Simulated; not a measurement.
# LuSi2Ru2, a composed functional: a self-consistent calculation at fixed positions

Program: an electronic-structure code (development build), plane waves with its own PAW datasets. The cell matches entry 1538190 of the Crystallography Open Database, at 0.998 times its volume per atom.

## Input

Lengths are in Å, energies in eV and positions fractional. Keys for the starting density, mixing and convergence are left out.

```yaml
crystal:
  lattice:
    - [-2.06676033, 2.06676033, 4.70596884]
    - [2.06676033, -2.06676033, 4.70596884]
    - [2.06676033, 2.06676033, -4.70596884]
  atoms:
    - { symbol: Lu, position: [0.0, 0.0, 0.0] }
    - { symbol: Si, position: [0.378, 0.378, 0.0] }
    - { symbol: Si, position: [0.622, 0.622, 0.0] }
    - { symbol: Ru, position: [0.75, 0.25, 0.5] }
    - { symbol: Ru, position: [0.25, 0.75, 0.5] }
kpoints:
  mp_grid: { grid: [5, 5, 6], shift: [0.0, 0.0, 0.5] }
magnetization:
  spin_polarized: false
scf:
  occupations: { method: fermi_dirac }
hamiltonian:
  pseudopotentials: { kind: paw }
  xc: { exchange: r2scan, correlation: pbe }
basis:
  ecutwfc: 500
```

## Result

- Free energy: -27804.2485 eV per cell, -5560.8497 eV per atom (its zero depends on the PAW datasets)
- Energy extrapolated to zero smearing: -27804.2065 eV per cell
- Valence electrons: 65
- k-points at the start of the run: 45
- Spin: not polarised

Electrons near each atom are the smooth valence density's integral over a sphere (radii in Å: Lu 1.40, Si 1.40, Ru 1.40). The spheres may overlap, only waves up to 11 Å⁻¹ are summed, and the values aren't ionic charges.

| Atom | Electrons |
|---|---|
| Lu 1 | 22.78 |
| Si 2 | 4.10 |
| Si 3 | 4.10 |
| Ru 4 | 15.50 |
| Ru 5 | 15.50 |

Long-wave Fourier components of the smooth valence density, as its integral over the cell times exp(-iG·r), in electrons:

| h k l | d, Å | Re | Im |
|---|---|---|---|
| 1 1 -1 | 4.706 | -4.84 | 0.00 |
| 0 1 0 | 3.785 | 16.6 | 0.00 |
| 0 1 -1 | 3.785 | 16.6 | 0.00 |
| 1 0 0 | 3.785 | 16.6 | 0.00 |
| 1 0 -1 | 3.785 | 16.6 | 0.00 |
| 1 2 -2 | 2.499 | 15.9 | 0.00 |
| 1 2 -1 | 2.499 | 15.9 | 0.00 |
| 2 1 -2 | 2.499 | 15.9 | 0.00 |
| 2 1 -1 | 2.499 | 15.9 | 0.00 |
| 0 2 -1 | 2.483 | 31.0 | 0.00 |
| 1 1 0 | 2.483 | 31.0 | 0.00 |
| 1 1 -2 | 2.483 | 31.0 | 0.00 |
| 2 0 -1 | 2.483 | 31.0 | 0.00 |
| 2 2 -2 | 2.353 | 28.3 | 0.00 |

This state isn't known to be the ground state.
